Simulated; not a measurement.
# Pr3InN, HSE06: a self-consistent calculation at fixed positions

Program: an electronic-structure code (development build), plane waves with its own PAW datasets. The cell matches entry 1533890 of the Crystallography Open Database, at 1.032 times its volume per atom.

## Input

Lengths are in Å, energies in eV and positions fractional. Keys for the starting density, mixing and convergence are left out.

```yaml
crystal:
  lattice:
    - [5.06263, 0.0, 0.0]
    - [0.0, 5.06263, 0.0]
    - [0.0, 0.0, 5.06263]
  atoms:
    - { symbol: Pr, position: [0.5, 0.5, 0.0] }
    - { symbol: Pr, position: [0.0, 0.5, 0.5] }
    - { symbol: Pr, position: [0.5, 0.0, 0.5] }
    - { symbol: In, position: [0.0, 0.0, 0.0] }
    - { symbol: "N", position: [0.5, 0.5, 0.5] }
kpoints:
  mp_grid: { grid: [2, 2, 2], shift: [0, 0, 0] }
magnetization:
  spin_polarized: false
scf:
  occupations: { method: fermi_dirac }
hamiltonian:
  pseudopotentials: { kind: paw }
  xc: hse06
basis:
  ecutwfc: 420
```

## Result

The hybrid ran on the mesh above. Its free energy and density were then corrected to a 4×4×4 mesh, by adding the change that a PBE run showed between the two meshes.

- Free energy: -26798.8282 eV per cell, -5359.7656 eV per atom (its zero depends on the PAW datasets)
- Valence electrons: 57
- k-points at the start of the run: 4
- Spin: not polarised

Electrons near each atom are the smooth valence density's integral over a sphere (radii in Å: Pr 1.40, In 1.40, N 1.02). The spheres may overlap, only waves up to 11 Å⁻¹ are summed, and the values aren't ionic charges.

| Atom | Electrons |
|---|---|
| Pr 1 | 10.39 |
| Pr 2 | 10.39 |
| Pr 3 | 10.39 |
| In 4 | 11.47 |
| N 5 | 4.83 |

Long-wave Fourier components of the smooth valence density, as its integral over the cell times exp(-iG·r), in electrons:

| h k l | d, Å | Re | Im |
|---|---|---|---|
| 0 0 1 | 5.063 | -3.20 | 0.00 |
| 0 1 0 | 5.063 | -3.20 | 0.00 |
| 1 0 0 | 5.063 | -3.20 | 0.00 |
| 0 1 1 | 3.580 | 5.81 | 0.00 |
| 0 1 -1 | 3.580 | 5.81 | 0.00 |
| 1 0 1 | 3.580 | 5.81 | 0.00 |
| 1 0 -1 | 3.580 | 5.81 | 0.00 |
| 1 1 0 | 3.580 | 5.81 | 0.00 |
| 1 -1 0 | 3.580 | 5.81 | 0.00 |
| 1 1 1 | 2.923 | 19.9 | 0.00 |
| 1 1 -1 | 2.923 | 19.9 | 0.00 |
| 1 -1 1 | 2.923 | 19.9 | 0.00 |
| 1 -1 -1 | 2.923 | 19.9 | 0.00 |
| 0 0 2 | 2.531 | 21.9 | 0.00 |

A later search on this cell and these settings reached a state 177 meV per atom lower, so the state above isn't the ground state.
